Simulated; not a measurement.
# O13Pt2Na4H12, r2SCAN: a self-consistent calculation at fixed positions

Program: an electronic-structure code (development build), plane waves with its own PAW datasets. The cell is a crystal's, with a point defect. It was generated, and needn't be a real material.

## Input

Lengths are in Å, energies in eV and positions fractional. Keys for the starting density, mixing and convergence are left out.

```yaml
crystal:
  lattice:
    - [3.002258, 5.410491, -0.075828]
    - [-2.769026, 5.204433, 4.551299]
    - [2.818641, -5.37588, 4.763797]
  atoms:
    - { symbol: O, position: [0.305966, 0.993915, 0.277068] }
    - { symbol: O, position: [0.303277, 0.489722, 0.769626] }
    - { symbol: O, position: [0.979411, 0.776641, 0.488234] }
    - { symbol: O, position: [0.961074, 0.287251, 0.978816] }
    - { symbol: O, position: [0.722216, 0.107333, 0.134014] }
    - { symbol: O, position: [0.722151, 0.622445, 0.641483] }
    - { symbol: O, position: [0.69471, 0.505093, 0.232595] }
    - { symbol: O, position: [0.695426, 0.008044, 0.730584] }
    - { symbol: O, position: [0.035518, 0.715075, 0.019672] }
    - { symbol: O, position: [0.022404, 0.229969, 0.520292] }
    - { symbol: O, position: [0.269983, 0.39186, 0.359959] }
    - { symbol: O, position: [0.265904, 0.886543, 0.866048] }
    - { symbol: Pt, position: [0.000993, 0.997206, 0.999333] }
    - { symbol: Pt, position: [0.001299, 0.501186, 0.498501] }
    - { symbol: Na, position: [0.338774, 0.660738, 0.333367] }
    - { symbol: Na, position: [0.329712, 0.171112, 0.829269] }
    - { symbol: Na, position: [0.660641, 0.832836, 0.164523] }
    - { symbol: Na, position: [0.673301, 0.338502, 0.668598] }
    - { symbol: H, position: [0.347383, 0.100116, 0.302422] }
    - { symbol: H, position: [0.343463, 0.597482, 0.795351] }
    - { symbol: H, position: [0.845674, 0.386405, 0.028983] }
    - { symbol: H, position: [0.855839, 0.876305, 0.528452] }
    - { symbol: H, position: [0.80603, 0.12399, 0.270249] }
    - { symbol: H, position: [0.794515, 0.623381, 0.76976] }
    - { symbol: H, position: [0.650105, 0.399222, 0.20064] }
    - { symbol: H, position: [0.6525, 0.894083, 0.701664] }
    - { symbol: H, position: [0.144252, 0.12645, 0.474898] }
    - { symbol: H, position: [0.146433, 0.635171, 0.969225] }
    - { symbol: H, position: [0.193579, 0.374039, 0.22637] }
    - { symbol: H, position: [0.187845, 0.872712, 0.719636] }
    - { symbol: O, position: [0.522142, 0.211131, 0.292226] }
kpoints:
  mp_grid: { grid: [4, 3, 3], shift: [0.5, 0.5, 0.0] }
magnetization:
  spin_polarized: false
scf:
  occupations: { method: gaussian, width: 0.0696 }
  lower_state_search: "off"
hamiltonian:
  pseudopotentials: { kind: paw }
  xc: r2scan
basis:
  ecutwfc: 500
```

## Result

- Free energy: -38606.0305 eV per cell, -1245.3558 eV per atom (its zero depends on the PAW datasets)
- Energy extrapolated to zero smearing: -38606.0305 eV per cell
- Valence electrons: 162
- k-points at the start of the run: 18
- Spin: not polarised

Electrons near each atom are the smooth valence density's integral over a sphere (radii in Å: O 0.95, Pt 1.40, Na 1.40, H 0.66). The spheres may overlap, only waves up to 11 Å⁻¹ are summed, and the values aren't ionic charges.

| Atom | Electrons |
|---|---|
| O 1 | 5.90 |
| O 2 | 5.91 |
| O 3 | 5.92 |
| O 4 | 5.87 |
| O 5 | 5.83 |
| O 6 | 5.88 |
| O 7 | 5.92 |
| O 8 | 5.85 |
| O 9 | 5.94 |
| O 10 | 5.89 |
| O 11 | 5.83 |
| O 12 | 5.79 |
| Pt 13 | 16.95 |
| Pt 14 | 17.05 |
| Na 15 | 8.37 |
| Na 16 | 8.34 |
| Na 17 | 8.34 |
| Na 18 | 8.37 |
| H 19 | 1.33 |
| H 20 | 1.29 |
| H 21 | 1.17 |
| H 22 | 1.19 |
| H 23 | 1.12 |
| H 24 | 1.29 |
| H 25 | 1.29 |
| H 26 | 1.13 |
| H 27 | 1.12 |
| H 28 | 1.37 |
| H 29 | 1.17 |
| H 30 | 0.95 |
| O 31 | 5.42 |

Long-wave Fourier components of the smooth valence density, as its integral over the cell times exp(-iG·r), in electrons:

| h k l | d, Å | Re | Im |
|---|---|---|---|
| 0 0 1 | 6.912 | -1.54 | -4.90 |
| 0 1 0 | 6.730 | 0.06 | -4.88 |
| 1 1 -1 | 5.344 | 22.9 | -1.57 |
| 1 0 -1 | 5.210 | 0.95 | -6.27 |
| 1 0 0 | 5.181 | 20.5 | 0.68 |
| 1 1 0 | 5.092 | -0.53 | 5.41 |
| 0 1 -1 | 5.008 | 30.5 | 2.60 |
| 0 1 1 | 4.655 | 43.4 | 0.44 |
| 1 1 -2 | 3.693 | 3.15 | -4.07 |
| 1 2 -1 | 3.596 | -1.14 | 4.72 |
| 1 0 -2 | 3.574 | 18.2 | 1.46 |
| 1 0 1 | 3.546 | 1.32 | 5.78 |
| 1 -1 0 | 3.534 | -2.77 | -4.04 |
| 1 -1 -1 | 3.475 | 6.89 | -1.91 |

This state isn't known to be the ground state.
